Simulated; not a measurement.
# Ho2Sb4Ag2, PBE: a self-consistent calculation at fixed positions

Program: an electronic-structure code (development build), plane waves with its own PAW datasets. The cell is a known structure type with other elements put in, then strained and with its atoms displaced. It was generated, and needn't be a real material.

## Input

Lengths are in Å, energies in eV and positions fractional. Keys for the starting density, mixing and convergence are left out.

```yaml
crystal:
  lattice:
    - [4.186061, 0.092572, -0.074496]
    - [0.092572, 4.030943, 0.004806]
    - [-0.182581, 0.011779, 10.315424]
  atoms:
    - { symbol: Ho, position: [0.178169, 0.252224, 0.263582] }
    - { symbol: Ho, position: [0.749979, 0.786675, 0.735329] }
    - { symbol: Sb, position: [0.214356, 0.253773, 0.822655] }
    - { symbol: Sb, position: [0.747665, 0.742631, 0.176765] }
    - { symbol: Ag, position: [0.730379, 0.243773, 0.015215] }
    - { symbol: Ag, position: [0.233494, 0.72879, 0.005577] }
    - { symbol: Sb, position: [0.687272, 0.288189, 0.50507] }
    - { symbol: Sb, position: [0.261338, 0.673519, 0.49179] }
kpoints:
  mp_grid: { grid: [4, 5, 2], shift: [0.5, 0.0, 0.0] }
magnetization:
  spin_polarized: false
scf:
  occupations: { method: fermi_dirac }
  lower_state_search: "off"
hamiltonian:
  pseudopotentials: { kind: paw }
  xc: pbe
basis:
  ecutwfc: 420
```

## Result

- Free energy: -63754.3764 eV per cell, -7969.2971 eV per atom (its zero depends on the PAW datasets)
- Energy extrapolated to zero smearing: -63753.7249 eV per cell
- Valence electrons: 140
- k-points at the start of the run: 20
- Spin: not polarised

Electrons near each atom are the smooth valence density's integral over a sphere (radii in Å: Ho 1.40, Sb 1.40, Ag 1.40). The spheres may overlap, only waves up to 11 Å⁻¹ are summed, and the values aren't ionic charges.

| Atom | Electrons |
|---|---|
| Ho 1 | 19.13 |
| Ho 2 | 19.06 |
| Sb 3 | 13.33 |
| Sb 4 | 13.45 |
| Ag 5 | 18.31 |
| Ag 6 | 18.28 |
| Sb 7 | 13.49 |
| Sb 8 | 13.49 |

Long-wave Fourier components of the smooth valence density, as its integral over the cell times exp(-iG·r), in electrons:

| h k l | d, Å | Re | Im |
|---|---|---|---|
| 0 0 1 | 10.310 | 17.1 | -2.65 |
| 0 0 2 | 5.155 | 6.95 | -4.06 |
| 1 0 0 | 4.181 | 4.14 | 1.05 |
| 0 1 0 | 4.028 | -6.34 | -1.49 |
| 1 0 -1 | 3.923 | 15.9 | 5.20 |
| 1 0 1 | 3.827 | -5.88 | -3.96 |
| 0 1 1 | 3.756 | -6.43 | 4.96 |
| 0 1 -1 | 3.747 | 17.0 | -3.39 |
| 0 0 3 | 3.437 | -4.15 | -5.97 |
| 1 0 -2 | 3.305 | -35.2 | -5.66 |
| 1 0 2 | 3.192 | 10.7 | 0.81 |
| 0 1 2 | 3.179 | 6.39 | -0.99 |
| 0 1 -2 | 3.169 | -26.9 | 0.50 |
| 1 1 0 | 2.968 | -1.34 | 4.94 |

This state isn't known to be the ground state.
